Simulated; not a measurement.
# Cl2O4H4Nd2, PBE: a self-consistent calculation at fixed positions

Program: an electronic-structure code (development build), plane waves with its own PAW datasets. The cell matches entry 1529703 of the Crystallography Open Database, at 0.982 times its volume per atom.

## Input

Lengths are in Å, energies in eV and positions fractional. Keys for the starting density, mixing and convergence are left out.

```yaml
crystal:
  lattice:
    - [6.175463, 0.0, 0.0]
    - [0.0, 3.852582, 0.0]
    - [-2.668669, 0.0, 6.232476]
  atoms:
    - { symbol: Cl, position: [0.2446, 0.75, 0.4419] }
    - { symbol: Cl, position: [0.7554, 0.25, 0.5581] }
    - { symbol: O, position: [0.5653, 0.75, 0.1642] }
    - { symbol: O, position: [0.4347, 0.25, 0.8358] }
    - { symbol: H, position: [0.698, 0.75, 0.294] }
    - { symbol: H, position: [0.302, 0.25, 0.706] }
    - { symbol: Nd, position: [0.3102, 0.25, 0.1344] }
    - { symbol: Nd, position: [0.6898, 0.75, 0.8656] }
    - { symbol: O, position: [0.1044, 0.75, 0.916] }
    - { symbol: O, position: [0.8956, 0.25, 0.084] }
    - { symbol: H, position: [0.126, 0.75, 0.772] }
    - { symbol: H, position: [0.874, 0.25, 0.228] }
kpoints:
  mp_grid: { grid: [3, 5, 3], shift: [0.5, 0.0, 0.5] }
magnetization:
  spin_polarized: false
scf:
  occupations: { method: fermi_dirac }
  lower_state_search: "off"
hamiltonian:
  pseudopotentials: { kind: paw }
  xc: pbe
basis:
  ecutwfc: 420
```

## Result

- Free energy: -19164.7922 eV per cell, -1597.0660 eV per atom (its zero depends on the PAW datasets)
- Energy extrapolated to zero smearing: -19164.1663 eV per cell
- Valence electrons: 70
- k-points at the start of the run: 15
- Spin: not polarised

Electrons near each atom are the smooth valence density's integral over a sphere (radii in Å: Cl 1.28, O 0.95, H 0.66, Nd 1.40). The spheres may overlap, only waves up to 11 Å⁻¹ are summed, and the values aren't ionic charges.

| Atom | Electrons |
|---|---|
| Cl 1 | 6.25 |
| Cl 2 | 6.25 |
| O 3 | 5.90 |
| O 4 | 5.90 |
| H 5 | 1.14 |
| H 6 | 1.14 |
| Nd 7 | 11.46 |
| Nd 8 | 11.46 |
| O 9 | 5.80 |
| O 10 | 5.80 |
| H 11 | 0.89 |
| H 12 | 0.89 |

Long-wave Fourier components of the smooth valence density, as its integral over the cell times exp(-iG·r), in electrons:

| h k l | d, Å | Re | Im |
|---|---|---|---|
| 0 0 1 | 6.232 | 19.2 | 0.00 |
| 1 0 0 | 5.677 | -8.43 | 0.00 |
| 1 0 -1 | 5.382 | 6.19 | 0.00 |
| 1 0 1 | 3.557 | -7.56 | 0.00 |
| 1 0 -2 | 3.342 | 8.38 | 0.00 |
| 0 1 1 | 3.277 | -4.60 | 0.00 |
| 0 1 -1 | 3.277 | 4.60 | 0.00 |
| 1 1 0 | 3.188 | -3.69 | 0.00 |
| 1 -1 0 | 3.188 | 3.69 | 0.00 |
| 1 1 -1 | 3.133 | -3.90 | 0.00 |
| 1 -1 -1 | 3.133 | 3.90 | 0.00 |
| 0 0 2 | 3.116 | 2.25 | 0.00 |
| 2 0 -1 | 3.081 | -0.07 | 0.00 |
| 2 0 0 | 2.838 | -7.86 | 0.00 |

This state isn't known to be the ground state.
